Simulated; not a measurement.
# KCrSeF5Cs2, a composed functional: a self-consistent calculation at fixed positions

Program: an electronic-structure code (development build), plane waves with its own PAW datasets. The cell is a crystal's, with a point defect. It was generated, and needn't be a real material.

## Input

Lengths are in Å, energies in eV and positions fractional. Keys for the starting density, mixing and convergence are left out.

```yaml
crystal:
  lattice:
    - [-0.049919, 4.897564, 4.626734]
    - [4.791459, 0.08225, 4.494565]
    - [4.845498, 4.819433, 0.028211]
  atoms:
    - { symbol: K, position: [0.491948, 0.502371, 0.507538] }
    - { symbol: Cr, position: [0.99606, 0.979946, 0.997181] }
    - { symbol: Se, position: [0.752556, 0.227396, 0.218131] }
    - { symbol: F, position: [0.19805, 0.815697, 0.191] }
    - { symbol: F, position: [0.213726, 0.770815, 0.78039] }
    - { symbol: F, position: [0.783864, 0.203864, 0.804248] }
    - { symbol: F, position: [0.19832, 0.245785, 0.768262] }
    - { symbol: F, position: [0.79358, 0.786001, 0.220934] }
    - { symbol: Cs, position: [0.241429, 0.244001, 0.268071] }
    - { symbol: Cs, position: [0.740917, 0.735284, 0.760909] }
kpoints:
  mp_grid: { grid: [3, 4, 4], shift: [0.0, 0.0, 0.0] }
magnetization:
  spin_polarized: false
scf:
  occupations: { method: gaussian, width: 0.0775 }
  lower_state_search: "off"
hamiltonian:
  pseudopotentials: { kind: paw }
  xc: { exchange: { rpw86: 0.54, slater: 0.46 }, correlation: pbe }
basis:
  ecutwfc: 420
```

## Result

- Free energy: -25504.9441 eV per cell, -2550.4944 eV per atom (its zero depends on the PAW datasets)
- Energy extrapolated to zero smearing: -25504.9018 eV per cell
- Valence electrons: 92
- k-points at the start of the run: 26
- Spin: not polarised

Electrons near each atom are the smooth valence density's integral over a sphere (radii in Å: K 1.40, Cr 1.40, Se 1.40, F 0.96, Cs 1.40). The spheres may overlap, only waves up to 11 Å⁻¹ are summed, and the values aren't ionic charges.

| Atom | Electrons |
|---|---|
| K 1 | 7.90 |
| Cr 2 | 14.03 |
| Se 3 | 15.14 |
| F 4 | 6.65 |
| F 5 | 6.64 |
| F 6 | 6.66 |
| F 7 | 6.63 |
| F 8 | 6.70 |
| Cs 9 | 6.67 |
| Cs 10 | 6.67 |

Long-wave Fourier components of the smooth valence density, as its integral over the cell times exp(-iG·r), in electrons:

| h k l | d, Å | Re | Im |
|---|---|---|---|
| 1 0 0 | 5.565 | 13.9 | 7.95 |
| 1 1 1 | 5.485 | 17.5 | -4.96 |
| 0 0 1 | 5.439 | 15.0 | -6.61 |
| 0 1 0 | 5.355 | 13.3 | -6.42 |
| 0 1 1 | 4.843 | 13.6 | -2.50 |
| 1 0 1 | 4.815 | 29.3 | 3.65 |
| 1 1 0 | 4.544 | 28.0 | 3.74 |
| 1 1 2 | 3.417 | 9.12 | -3.63 |
| 1 -1 0 | 3.412 | 7.77 | -0.49 |
| 2 1 1 | 3.363 | 19.7 | 6.54 |
| 1 0 -1 | 3.351 | 6.85 | 2.45 |
| 1 2 1 | 3.277 | 6.75 | 0.22 |
| 0 1 -1 | 3.250 | 19.4 | 4.10 |
| 1 -1 -1 | 2.928 | 3.43 | -6.40 |

This state isn't known to be the ground state.
